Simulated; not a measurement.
# Pt4Ge2La4, PBE: a self-consistent calculation at fixed positions

Program: an electronic-structure code (development build), plane waves with its own PAW datasets. The cell is a known structure type with other elements put in, then strained and with its atoms displaced. It was generated, and needn't be a real material.

## Input

Lengths are in Å, energies in eV and positions fractional. Keys for the starting density, mixing and convergence are left out.

```yaml
crystal:
  lattice:
    - [5.131562, 3.061954, -0.056235]
    - [5.020061, -2.87082, -0.096191]
    - [1.990333, -0.018714, -7.970333]
  atoms:
    - { symbol: Pt, position: [0.289532, 0.986811, 0.990793] }
    - { symbol: Pt, position: [0.005817, 0.741632, 0.483546] }
    - { symbol: Pt, position: [0.73909, 0.987702, 0.003754] }
    - { symbol: Pt, position: [0.013294, 0.252293, 0.509066] }
    - { symbol: Ge, position: [0.145127, 0.863841, 0.742637] }
    - { symbol: Ge, position: [0.873694, 0.129846, 0.262219] }
    - { symbol: La, position: [0.489415, 0.200343, 0.661508] }
    - { symbol: La, position: [0.796121, 0.511883, 0.85887] }
    - { symbol: La, position: [0.513513, 0.77033, 0.356415] }
    - { symbol: La, position: [0.200005, 0.488075, 0.14021] }
kpoints:
  mp_grid: { grid: [4, 4, 3], shift: [0.0, 0.5, 0.5] }
magnetization:
  spin_polarized: false
scf:
  occupations: { method: fermi_dirac, width: 0.0823 }
  lower_state_search: "off"
hamiltonian:
  pseudopotentials: { kind: paw }
  xc: pbe
basis:
  ecutwfc: 420
```

## Result

- Free energy: -83692.2888 eV per cell, -8369.2289 eV per atom (its zero depends on the PAW datasets)
- Energy extrapolated to zero smearing: -83692.1982 eV per cell
- Valence electrons: 144
- k-points at the start of the run: 24
- Spin: not polarised

Electrons near each atom are the smooth valence density's integral over a sphere (radii in Å: Pt 1.40, Ge 1.40, La 1.40). The spheres may overlap, only waves up to 11 Å⁻¹ are summed, and the values aren't ionic charges.

| Atom | Electrons |
|---|---|
| Pt 1 | 17.00 |
| Pt 2 | 17.03 |
| Pt 3 | 16.99 |
| Pt 4 | 17.03 |
| Ge 5 | 12.97 |
| Ge 6 | 12.98 |
| La 7 | 8.22 |
| La 8 | 8.22 |
| La 9 | 8.19 |
| La 10 | 8.22 |

Long-wave Fourier components of the smooth valence density, as its integral over the cell times exp(-iG·r), in electrons:

| h k l | d, Å | Re | Im |
|---|---|---|---|
| 0 0 1 | 7.939 | -0.41 | 0.46 |
| 1 0 0 | 5.166 | 30.8 | -2.14 |
| 0 1 0 | 4.986 | 33.4 | 2.98 |
| 1 1 0 | 4.903 | 8.02 | -1.24 |
| 1 1 1 | 4.754 | -2.22 | -0.17 |
| 1 0 1 | 4.596 | -14.3 | -0.62 |
| 0 1 1 | 4.524 | 13.3 | 3.15 |
| 1 0 -1 | 4.106 | -32.9 | 4.07 |
| 0 1 -1 | 3.975 | 23.5 | 0.64 |
| 0 0 2 | 3.970 | 24.7 | 3.26 |
| 1 1 -1 | 3.762 | -7.53 | 1.60 |
| 1 1 2 | 3.566 | -7.93 | 1.27 |
| 1 0 2 | 3.353 | -0.54 | 0.67 |
| 0 1 2 | 3.347 | -1.06 | 2.76 |

This state isn't known to be the ground state.
